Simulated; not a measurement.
# Ru4Ge6Lu6, PBE: a self-consistent calculation at fixed positions

Program: an electronic-structure code (development build), plane waves with its own PAW datasets. The cell is a known structure type with other elements put in, at an estimated volume. It was generated, and needn't be a real material.

## Input

Lengths are in Å, energies in eV and positions fractional. Keys for the starting density, mixing and convergence are left out.

```yaml
crystal:
  lattice:
    - [3.950543, 0.0, 0.0]
    - [1.975271, -5.226311, 0.0]
    - [0.0, 0.0, -14.021882]
  atoms:
    - { symbol: Ru, position: [0.711, 0.578, 0.92] }
    - { symbol: Ru, position: [0.289, 0.422, 0.42] }
    - { symbol: Ru, position: [0.289, 0.422, 0.08] }
    - { symbol: Ru, position: [0.711, 0.578, 0.58] }
    - { symbol: Ge, position: [0.127, 0.746, 0.956] }
    - { symbol: Ge, position: [0.873, 0.254, 0.456] }
    - { symbol: Ge, position: [0.873, 0.254, 0.044] }
    - { symbol: Ge, position: [0.127, 0.746, 0.544] }
    - { symbol: Lu, position: [0.428, 0.144, 0.895] }
    - { symbol: Lu, position: [0.572, 0.856, 0.395] }
    - { symbol: Lu, position: [0.572, 0.856, 0.105] }
    - { symbol: Lu, position: [0.428, 0.144, 0.605] }
    - { symbol: Lu, position: [0.138, 0.724, 0.75] }
    - { symbol: Lu, position: [0.862, 0.276, 0.25] }
    - { symbol: Ge, position: [0.836, 0.328, 0.75] }
    - { symbol: Ge, position: [0.164, 0.672, 0.25] }
kpoints:
  mp_grid: { grid: [5, 4, 2], shift: [0.0, 0.5, 0.0] }
magnetization:
  spin_polarized: false
scf:
  occupations: { method: fermi_dirac }
  lower_state_search: "off"
hamiltonian:
  pseudopotentials: { kind: paw }
  xc: pbe
basis:
  ecutwfc: 420
```

## Result

- Free energy: -137687.9228 eV per cell, -8605.4952 eV per atom (its zero depends on the PAW datasets)
- Energy extrapolated to zero smearing: -137687.8165 eV per cell
- Valence electrons: 298
- k-points at the start of the run: 20
- Spin: not polarised

Electrons near each atom are the smooth valence density's integral over a sphere (radii in Å: Ru 1.40, Ge 1.40, Lu 1.40). The spheres may overlap, only waves up to 11 Å⁻¹ are summed, and the values aren't ionic charges.

| Atom | Electrons |
|---|---|
| Ru 1 | 15.65 |
| Ru 2 | 15.65 |
| Ru 3 | 15.65 |
| Ru 4 | 15.65 |
| Ge 5 | 13.83 |
| Ge 6 | 13.83 |
| Ge 7 | 13.83 |
| Ge 8 | 13.83 |
| Lu 9 | 22.98 |
| Lu 10 | 22.98 |
| Lu 11 | 22.98 |
| Lu 12 | 22.98 |
| Lu 13 | 22.89 |
| Lu 14 | 22.89 |
| Ge 15 | 13.10 |
| Ge 16 | 13.10 |

Long-wave Fourier components of the smooth valence density, as its integral over the cell times exp(-iG·r), in electrons:

| h k l | d, Å | Re | Im |
|---|---|---|---|
| 0 0 2 | 7.011 | 26.1 | 0.00 |
| 0 1 0 | 5.226 | -13.9 | 0.00 |
| 0 1 1 | 4.897 | -4.79 | 0.00 |
| 0 1 -1 | 4.897 | 4.79 | 0.00 |
| 0 1 2 | 4.190 | 5.59 | 0.00 |
| 0 1 -2 | 4.190 | 5.59 | 0.00 |
| 1 0 0 | 3.695 | -14.1 | 0.00 |
| 1 1 0 | 3.695 | -14.1 | 0.00 |
| 1 0 1 | 3.573 | 18.0 | 0.00 |
| 1 0 -1 | 3.573 | -18.0 | 0.00 |
| 1 1 1 | 3.573 | -18.0 | 0.00 |
| 1 1 -1 | 3.573 | 18.0 | 0.00 |
| 0 0 4 | 3.506 | -6.93 | 0.00 |
| 0 1 3 | 3.484 | 20.1 | 0.00 |

This state isn't known to be the ground state.
